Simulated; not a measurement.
# Na2O2C2N2, a composed functional: a self-consistent calculation at fixed positions

Program: an electronic-structure code (development build), plane waves with its own PAW datasets. The cell is a slab in vacuum. It was generated, and needn't be a real material.

## Input

Lengths are in Å, energies in eV and positions fractional. Keys for the starting density, mixing and convergence are left out.

```yaml
crystal:
  lattice:
    - [3.686007, 0.0, 0.0]
    - [-0.231585, -5.574305, 0.0]
    - [0.0, 0.0, 20.7757394]
  atoms:
    - { symbol: Na, position: [0.738494, 0.382143, 0.43290633] }
    - { symbol: Na, position: [0.204428, 0.132648, 0.5689364] }
    - { symbol: O, position: [0.24497, 0.680332, 0.40913105] }
    - { symbol: O, position: [0.694374, 0.43009, 0.54843332] }
    - { symbol: C, position: [0.23011, 0.870644, 0.43026621] }
    - { symbol: C, position: [0.690914, 0.62347, 0.56765259] }
    - { symbol: "N", position: [0.22158, 0.069921, 0.4520565] }
    - { symbol: "N", position: [0.702573, 0.819294, 0.59086895] }
kpoints:
  mp_grid: { grid: [5, 3, 1], shift: [0.5, 0.0, 0.0] }
magnetization:
  spin_polarized: false
scf:
  occupations: { method: fermi_dirac, width: 0.0185 }
  lower_state_search: "off"
hamiltonian:
  pseudopotentials: { kind: paw }
  xc: { exchange: r2scan, correlation: pbe }
efield:
  axis: 3
  dipole_correction: true
basis:
  ecutwfc: 500
```

## Result

- Free energy: -5389.5895 eV per cell, -673.6987 eV per atom (its zero depends on the PAW datasets)
- Energy extrapolated to zero smearing: -5389.5895 eV per cell
- Valence electrons: 48
- k-points at the start of the run: 8
- Spin: not polarised

Electrons near each atom are the smooth valence density's integral over a sphere (radii in Å: Na 1.40, O 0.95, C 1.06, N 1.02). The spheres may overlap, only waves up to 11 Å⁻¹ are summed, and the values aren't ionic charges.

| Atom | Electrons |
|---|---|
| Na 1 | 8.20 |
| Na 2 | 8.21 |
| O 3 | 6.14 |
| O 4 | 6.17 |
| C 5 | 5.80 |
| C 6 | 5.86 |
| N 7 | 5.35 |
| N 8 | 5.34 |

Long-wave Fourier components of the smooth valence density, as the integral over the cell of the density times exp(-iG·r), in electrons:

| h k l | d, Å | Re | Im |
|---|---|---|---|
| 0 0 1 | 20.776 | -43.0 | -0.13 |
| 0 0 2 | 10.388 | 29.6 | 0.19 |
| 0 0 3 | 6.925 | -11.6 | -0.10 |
| 0 1 0 | 5.574 | -1.69 | -1.62 |
| 0 1 1 | 5.384 | 2.41 | 4.76 |
| 0 1 -1 | 5.384 | 0.77 | 0.03 |
| 0 0 4 | 5.194 | -6.11 | -0.17 |
| 0 1 2 | 4.912 | -2.71 | -7.97 |
| 0 1 -2 | 4.912 | 0.15 | -0.48 |
| 0 1 3 | 4.342 | 2.47 | 9.43 |
| 0 1 -3 | 4.342 | -0.86 | 2.35 |
| 0 0 5 | 4.155 | 19.5 | 0.57 |
| 0 1 4 | 3.800 | -1.68 | -7.84 |
| 0 1 -4 | 3.800 | 1.22 | -4.37 |

This state isn't known to be the ground state.
